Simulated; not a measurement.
# B3, a composed functional: a self-consistent calculation at fixed positions

Program: an electronic-structure code (development build), plane waves with its own PAW datasets. The system is an isolated atom, molecule or cluster in a periodic box.

## Input

Lengths are in Å, energies in eV and positions fractional. Keys for the starting density, mixing and convergence are left out.

```yaml
crystal:
  lattice:
    - [13.6192, 0.0, 0.0]
    - [0.0, 11.165283, 0.0]
    - [0.0, 0.0, 11.304135]
  atoms:
    - { symbol: B, position: [0.611595862, 0.473767995, 0.479236246] }
    - { symbol: B, position: [0.498700609, 0.494197231, 0.532051437] }
    - { symbol: B, position: [0.388404138, 0.526232005, 0.467948563] }
kpoints:
  mp_grid: { grid: [1, 1, 1], shift: [0.0, 0.0, 0.0] }
magnetization:
  spin_polarized: false
scf:
  occupations: { method: gaussian, width: 0.1405 }
  lower_state_search: "off"
hamiltonian:
  pseudopotentials: { kind: paw }
  xc: { exchange: rpw86, correlation: pbe }
basis:
  ecutwfc: 420
```

## Result

- Free energy: -464.4024 eV per cell, -154.8008 eV per atom (its zero depends on the PAW datasets)
- Energy extrapolated to zero smearing: -464.3034 eV per cell
- Valence electrons: 9
- k-points at the start of the run: 1
- Spin: not polarised

Electrons near each atom are the smooth valence density's integral over a sphere (radii in Å: B 1.15). The spheres may overlap, only waves up to 11 Å⁻¹ are summed, and the values aren't ionic charges.

| Atom | Electrons |
|---|---|
| B 1 | 2.25 |
| B 2 | 2.70 |
| B 3 | 2.21 |

Long-wave Fourier components of the smooth valence density, as its integral over the cell times exp(-iG·r), in electrons:

| h k l | d, Å | Re | Im |
|---|---|---|---|
| 1 0 0 | 13.619 | -7.24 | -0.02 |
| 0 0 1 | 11.304 | -8.27 | -0.36 |
| 0 1 0 | 11.165 | -8.32 | -0.10 |
| 1 0 1 | 8.698 | 6.55 | 0.12 |
| 1 0 -1 | 8.698 | 6.78 | -0.12 |
| 1 1 0 | 8.634 | 7.27 | 0.12 |
| 1 -1 0 | 8.634 | 6.15 | -0.08 |
| 0 1 1 | 7.944 | 7.70 | 0.42 |
| 0 1 -1 | 7.944 | 7.60 | -0.22 |
| 1 1 1 | 6.862 | -6.63 | -0.29 |
| 1 1 -1 | 6.862 | -6.76 | 0.10 |
| 1 -1 1 | 6.862 | -5.52 | 0.09 |
| 1 -1 -1 | 6.862 | -5.81 | 0.10 |
| 2 0 0 | 6.810 | 3.41 | 0.03 |

This state isn't known to be the ground state.
